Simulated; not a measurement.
# DyRu2Si2, PBE: a self-consistent calculation at fixed positions

Program: an electronic-structure code (development build), plane waves with its own PAW datasets. The cell is strained, with displaced atoms. It was generated, and needn't be a real material.

## Input

Lengths are in Å, energies in eV and positions fractional. Keys for the starting density, mixing and convergence are left out.

```yaml
crystal:
  lattice:
    - [0.018715, 4.197544, 0.088287]
    - [4.281563, 0.018715, -0.123856]
    - [2.291054, 2.007682, -4.881338]
  atoms:
    - { symbol: Dy, position: [0.02798, 0.997508, 0.038574] }
    - { symbol: Ru, position: [0.710529, 0.226028, 0.518092] }
    - { symbol: Ru, position: [0.229553, 0.748933, 0.561263] }
    - { symbol: Si, position: [0.362914, 0.3338, 0.344988] }
    - { symbol: Si, position: [0.690274, 0.614772, 0.706444] }
kpoints:
  mp_grid: { grid: [5, 5, 4], shift: [0.0, 0.0, 0.5] }
magnetization:
  spin_polarized: false
scf:
  occupations: { method: fermi_dirac }
  lower_state_search: "off"
hamiltonian:
  pseudopotentials: { kind: paw }
  xc: pbe
basis:
  ecutwfc: 420
```

## Result

- Free energy: -23632.5740 eV per cell, -4726.5148 eV per atom (its zero depends on the PAW datasets)
- Energy extrapolated to zero smearing: -23632.1578 eV per cell
- Valence electrons: 60
- k-points at the start of the run: 50
- Spin: not polarised

Electrons near each atom are the smooth valence density's integral over a sphere (radii in Å: Dy 1.40, Ru 1.40, Si 1.40). The spheres may overlap, only waves up to 11 Å⁻¹ are summed, and the values aren't ionic charges.

| Atom | Electrons |
|---|---|
| Dy 1 | 17.85 |
| Ru 2 | 15.77 |
| Ru 3 | 15.69 |
| Si 4 | 4.51 |
| Si 5 | 4.26 |

Long-wave Fourier components of the smooth valence density, as its integral over the cell times exp(-iG·r), in electrons:

| h k l | d, Å | Re | Im |
|---|---|---|---|
| 0 0 1 | 4.854 | -11.4 | 2.84 |
| 0 1 1 | 4.000 | 8.01 | -2.53 |
| 1 0 0 | 3.911 | 11.3 | -2.53 |
| 0 1 0 | 3.832 | 14.0 | -0.04 |
| 1 0 1 | 3.793 | 16.0 | -5.57 |
| 1 1 1 | 3.010 | -4.99 | -5.77 |
| 1 -1 0 | 2.979 | -4.85 | -5.35 |
| 0 1 2 | 2.656 | 17.0 | -7.83 |
| 1 -1 -1 | 2.622 | 26.3 | 6.68 |
| 1 0 -1 | 2.616 | 11.6 | 0.19 |
| 1 1 2 | 2.571 | 23.1 | -9.94 |
| 1 1 0 | 2.546 | 26.1 | 2.54 |
| 1 0 2 | 2.512 | 4.69 | -5.76 |
| 0 1 -1 | 2.511 | 12.6 | 3.52 |

This state isn't known to be the ground state.
